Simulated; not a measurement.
# Ir4P2Sn4, a composed functional: a self-consistent calculation at fixed positions

Program: an electronic-structure code (development build), plane waves with its own PAW datasets. The cell is a known structure type with other elements put in, at an estimated volume. It was generated, and needn't be a real material.

## Input

Lengths are in Å, energies in eV and positions fractional. Keys for the starting density, mixing and convergence are left out.

```yaml
crystal:
  lattice:
    - [4.348244, 0.0, 0.0]
    - [0.0, 4.348244, 0.0]
    - [0.0, 0.0, 9.707438]
  atoms:
    - { symbol: Ir, position: [0.0, 0.5, 0.6391] }
    - { symbol: Ir, position: [0.5, 0.0, 0.3609] }
    - { symbol: P, position: [0.0, 0.5, 0.2434] }
    - { symbol: P, position: [0.5, 0.0, 0.7566] }
    - { symbol: Sn, position: [0.0, 0.0, 0.5] }
    - { symbol: Sn, position: [0.5, 0.5, 0.5] }
    - { symbol: Ir, position: [0.0, 0.0, 0.0] }
    - { symbol: Ir, position: [0.5, 0.5, 0.0] }
    - { symbol: Sn, position: [0.0, 0.5, 0.894] }
    - { symbol: Sn, position: [0.5, 0.0, 0.106] }
kpoints:
  mp_grid: { grid: [4, 4, 2], shift: [0.0, 0.0, 0.0] }
magnetization:
  spin_polarized: false
scf:
  occupations: { method: fermi_dirac }
  lower_state_search: "off"
hamiltonian:
  pseudopotentials: { kind: paw }
  xc: { exchange: rpbe, correlation: lda }
basis:
  ecutwfc: 420
```

## Result

- Free energy: -74050.8732 eV per cell, -7405.0873 eV per atom (its zero depends on the PAW datasets)
- Energy extrapolated to zero smearing: -74050.7852 eV per cell
- Valence electrons: 134
- k-points at the start of the run: 12
- Spin: not polarised

Electrons near each atom are the smooth valence density's integral over a sphere (radii in Å: Ir 1.40, P 1.39, Sn 1.40). The spheres may overlap, only waves up to 11 Å⁻¹ are summed, and the values aren't ionic charges.

| Atom | Electrons |
|---|---|
| Ir 1 | 16.34 |
| Ir 2 | 16.34 |
| P 3 | 4.03 |
| P 4 | 4.03 |
| Sn 5 | 12.64 |
| Sn 6 | 12.64 |
| Ir 7 | 16.51 |
| Ir 8 | 16.51 |
| Sn 9 | 13.14 |
| Sn 10 | 13.14 |

Long-wave Fourier components of the smooth valence density, as its integral over the cell times exp(-iG·r), in electrons:

| h k l | d, Å | Re | Im |
|---|---|---|---|
| 0 0 1 | 9.707 | 6.30 | 0.00 |
| 0 0 2 | 4.854 | 43.2 | 0.00 |
| 0 1 1 | 3.968 | 0.00 | -25.9 |
| 0 1 -1 | 3.968 | 0.00 | 25.9 |
| 1 0 1 | 3.968 | 0.00 | 25.9 |
| 1 0 -1 | 3.968 | 0.00 | -25.9 |
| 0 1 2 | 3.239 | 0.00 | 4.68 |
| 0 1 -2 | 3.239 | 0.00 | -4.68 |
| 1 0 2 | 3.239 | 0.00 | -4.68 |
| 1 0 -2 | 3.239 | 0.00 | 4.68 |
| 0 0 3 | 3.236 | 15.1 | 0.00 |
| 1 1 0 | 3.075 | -3.58 | 0.00 |
| 1 -1 0 | 3.075 | -3.58 | 0.00 |
| 1 1 1 | 2.931 | 3.60 | 0.00 |

This state isn't known to be the ground state.
